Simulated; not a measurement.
# Rh10Hf6, r2SCAN: a self-consistent calculation at fixed positions

Program: an electronic-structure code (development build), plane waves with its own PAW datasets. The cell is a crystal's, with a point defect. It was generated, and needn't be a real material.

## Input

Lengths are in Å, energies in eV and positions fractional. Keys for the starting density, mixing and convergence are left out.

```yaml
crystal:
  lattice:
    - [5.625285, -0.094775, 0.103395]
    - [-0.182247, 10.796354, 0.232034]
    - [0.078751, 0.091905, 4.169516]
  atoms:
    - { symbol: Rh, position: [0.305851, 0.383189, 0.491289] }
    - { symbol: Hf, position: [0.697752, 0.617388, 0.494408] }
    - { symbol: Rh, position: [0.803662, 0.116517, 0.490595] }
    - { symbol: Rh, position: [0.190604, 0.880945, 0.501606] }
    - { symbol: Hf, position: [0.999349, 0.9969, 0.005765] }
    - { symbol: Hf, position: [0.495962, 0.49829, 0.015972] }
    - { symbol: Hf, position: [0.354742, 0.135003, 0.495095] }
    - { symbol: Hf, position: [0.648604, 0.869935, 0.505242] }
    - { symbol: Hf, position: [0.865884, 0.374661, 0.495915] }
    - { symbol: Rh, position: [0.143776, 0.634356, 0.497649] }
    - { symbol: Rh, position: [0.999734, 0.499092, 0.994729] }
    - { symbol: Rh, position: [0.50385, 0.003313, 0.004772] }
    - { symbol: Rh, position: [0.116815, 0.224246, 0.010786] }
    - { symbol: Rh, position: [0.884891, 0.767955, 0.995174] }
    - { symbol: Rh, position: [0.615668, 0.272673, 0.004607] }
    - { symbol: Rh, position: [0.387926, 0.72295, 0.982877] }
kpoints:
  mp_grid: { grid: [3, 2, 4], shift: [0.0, 0.5, 0.0] }
magnetization:
  spin_polarized: false
scf:
  occupations: { method: fermi_dirac, width: 0.0282 }
  lower_state_search: "off"
hamiltonian:
  pseudopotentials: { kind: paw }
  xc: r2scan
basis:
  ecutwfc: 500
```

## Result

- Free energy: -158559.9576 eV per cell, -9909.9974 eV per atom (its zero depends on the PAW datasets)
- Energy extrapolated to zero smearing: -158559.9495 eV per cell
- Valence electrons: 326
- k-points at the start of the run: 12
- Spin: not polarised

Electrons near each atom are the smooth valence density's integral over a sphere (radii in Å: Rh 1.40, Hf 1.40). The spheres may overlap, only waves up to 11 Å⁻¹ are summed, and the values aren't ionic charges.

| Atom | Electrons |
|---|---|
| Rh 1 | 16.57 |
| Hf 2 | 24.41 |
| Rh 3 | 16.54 |
| Rh 4 | 16.48 |
| Hf 5 | 24.32 |
| Hf 6 | 24.48 |
| Hf 7 | 24.23 |
| Hf 8 | 24.25 |
| Hf 9 | 24.33 |
| Rh 10 | 16.45 |
| Rh 11 | 16.53 |
| Rh 12 | 16.51 |
| Rh 13 | 16.47 |
| Rh 14 | 16.49 |
| Rh 15 | 16.43 |
| Rh 16 | 16.42 |

Long-wave Fourier components of the smooth valence density, as the integral over the cell of the density times exp(-iG·r), in electrons:

| h k l | d, Å | Re | Im |
|---|---|---|---|
| 0 1 0 | 10.784 | -1.99 | -0.14 |
| 1 0 0 | 5.620 | -5.58 | 13.6 |
| 0 2 0 | 5.392 | 18.6 | -0.93 |
| 1 -1 0 | 5.057 | 15.3 | -4.66 |
| 1 1 0 | 4.914 | -7.28 | -11.6 |
| 0 0 1 | 4.164 | -15.0 | -5.06 |
| 1 -2 0 | 3.961 | 12.9 | -6.53 |
| 0 1 1 | 3.944 | -4.05 | 1.10 |
| 0 1 -1 | 3.828 | 5.47 | -1.52 |
| 1 2 0 | 3.825 | -10.6 | 11.4 |
| 0 3 0 | 3.595 | -1.88 | -0.69 |
| 1 0 1 | 3.409 | 4.85 | -11.0 |
| 0 2 1 | 3.369 | 14.2 | -4.29 |
| 1 0 -1 | 3.286 | 4.28 | -12.2 |

This state isn't known to be the ground state.
